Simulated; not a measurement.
# Sn2Lu2Ag2, r2SCAN with spin-orbit coupling: a self-consistent calculation at fixed positions

Program: an electronic-structure code (development build), plane waves with its own PAW datasets. The cell is strained, with displaced atoms. It was generated, and needn't be a real material.

## Input

Lengths are in Å, energies in eV and positions fractional. Keys for the starting density, mixing and convergence are left out.

```yaml
crystal:
  lattice:
    - [4.630427, 0.004205, -0.003596]
    - [-2.311571, 4.022744, 0.009151]
    - [-0.005611, 0.013247, 7.24483]
  atoms:
    - { symbol: Sn, position: [0.326658, 0.664731, 0.268935] }
    - { symbol: Sn, position: [0.680016, 0.340922, 0.76975] }
    - { symbol: Lu, position: [0.993827, 0.013716, 0.994541] }
    - { symbol: Lu, position: [0.000555, 0.998327, 0.505586] }
    - { symbol: Ag, position: [0.311099, 0.645692, 0.689748] }
    - { symbol: Ag, position: [0.663806, 0.33384, 0.192301] }
kpoints:
  mp_grid: { grid: [5, 5, 3], shift: [0.0, 0.5, 0.5] }
magnetization:
  noncollinear: true
  spin_orbit: true
scf:
  occupations: { method: fermi_dirac }
hamiltonian:
  pseudopotentials: { kind: paw_fr }
  xc: r2scan
basis:
  ecutwfc: 500
```

## Result

- Free energy: -56690.3114 eV per cell, -9448.3852 eV per atom (its zero depends on the PAW datasets)
- Energy extrapolated to zero smearing: -56690.2910 eV per cell
- Valence electrons: 116
- k-points at the start of the run: 38
- Spin: spinor wavefunctions, with every site's spin moment under 0.01 μB

Electrons near each atom are the smooth valence density's integral over a sphere (radii in Å: Sn 1.40, Lu 1.40, Ag 1.40). The spheres may overlap, only waves up to 11 Å⁻¹ are summed, and the values aren't ionic charges.

| Atom | Electrons |
|---|---|
| Sn 1 | 12.44 |
| Sn 2 | 12.47 |
| Lu 3 | 22.79 |
| Lu 4 | 22.79 |
| Ag 5 | 18.28 |
| Ag 6 | 18.25 |

Long-wave Fourier components of the smooth valence density, as the integral over the cell of the density times exp(-iG·r), in electrons:

| h k l | d, Å | Re | Im |
|---|---|---|---|
| 0 0 1 | 7.245 | -0.20 | 1.48 |
| 0 1 0 | 4.025 | 12.1 | -2.39 |
| 1 0 0 | 4.017 | 17.1 | -0.16 |
| 1 -1 0 | 4.011 | 13.8 | 2.01 |
| 0 0 2 | 3.622 | -1.74 | -14.7 |
| 0 1 1 | 3.524 | -5.35 | -12.5 |
| 1 0 1 | 3.514 | 6.12 | 15.4 |
| 1 -1 -1 | 3.514 | 7.15 | -9.13 |
| 0 1 -1 | 3.513 | 6.42 | -11.8 |
| 1 0 -1 | 3.512 | -7.36 | 8.38 |
| 1 -1 1 | 3.504 | -7.05 | -7.20 |
| 0 1 2 | 2.697 | 48.7 | 6.27 |
| 1 -1 -2 | 2.692 | 47.7 | -3.71 |
| 1 0 2 | 2.691 | 44.9 | 6.11 |

This state isn't known to be the ground state.
